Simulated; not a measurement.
# Au2Yb, PBEsol +U with spin-orbit coupling: a self-consistent calculation at fixed positions

Program: an electronic-structure code (development build), plane waves with its own PAW datasets. The cell is a crystal's, with a point defect. It was generated, and needn't be a real material.

## Input

Lengths are in Å, energies in eV and positions fractional. Keys for the starting density, mixing and convergence are left out.

```yaml
crystal:
  lattice:
    - [-0.046567, 3.635347, -0.011115]
    - [3.561463, -0.046567, 0.03201]
    - [1.718247, 1.808002, -4.357497]
  atoms:
    - { symbol: Au, position: [0.969053, 0.957762, 0.044202] }
    - { symbol: Au, position: [0.350139, 0.336463, 0.387465] }
    - { symbol: Yb, position: [0.575011, 0.687396, 0.684134], spin: 1, spin_axis: [0.34222, 0.3601, -0.86788] }
kpoints:
  mp_grid: { grid: [5, 5, 4], shift: [0.5, 0.0, 0.0] }
magnetization:
  noncollinear: true
  spin_orbit: true
scf:
  occupations: { method: fermi_dirac }
hamiltonian:
  pseudopotentials: { kind: paw_fr }
  xc: pbesol
  hubbard:
    projectors: all-electron-ortho-atomic
    sites: [{ species: Yb, l: f, u_eff: 5.58 }]
basis:
  ecutwfc: 420
```

## Result

- Free energy: -39780.4777 eV per cell, -13260.1592 eV per atom (its zero depends on the PAW datasets)
- Energy extrapolated to zero smearing: -39780.4553 eV per cell
- Valence electrons: 62
- k-points at the start of the run: 100
- Spin: spinor wavefunctions, with every site's spin moment under 0.01 μB

Electrons near each atom are the smooth valence density's integral over a sphere (radii in Å: Au 1.40, Yb 1.40). The spheres may overlap, only waves up to 11 Å⁻¹ are summed, and the values aren't ionic charges.

| Atom | Electrons |
|---|---|
| Au 1 | 17.96 |
| Au 2 | 18.04 |
| Yb 3 | 22.47 |

Eigenvalues of the Hubbard occupation matrices (spin and orbital together):

- Yb 3 4f: 0.97 0.97 0.98 0.98 0.98 0.98 0.99 0.99 1.00 1.00 1.00 1.00 1.00 1.00

Long-wave Fourier components of the smooth valence density, as the integral over the cell of the density times exp(-iG·r), in electrons:

| h k l | d, Å | Re | Im |
|---|---|---|---|
| 0 0 1 | 4.367 | -4.90 | 4.22 |
| 1 0 1 | 3.362 | 10.8 | -5.84 |
| 1 0 0 | 3.349 | -10.6 | 0.08 |
| 0 1 0 | 3.318 | -0.99 | 8.60 |
| 0 1 1 | 3.276 | -1.45 | -0.26 |
| 1 -1 0 | 2.577 | 31.3 | 8.11 |
| 1 1 1 | 2.511 | 32.1 | 2.22 |
| 1 0 2 | 2.279 | 26.7 | -4.38 |
| 0 1 -1 | 2.274 | 28.9 | 6.86 |
| 1 0 -1 | 2.266 | 26.3 | 14.4 |
| 1 -1 1 | 2.236 | -11.0 | -1.86 |
| 0 1 2 | 2.234 | 26.8 | -12.3 |
| 1 -1 -1 | 2.203 | 6.03 | -5.13 |
| 1 1 0 | 2.185 | 3.07 | -2.02 |

This state isn't known to be the ground state.
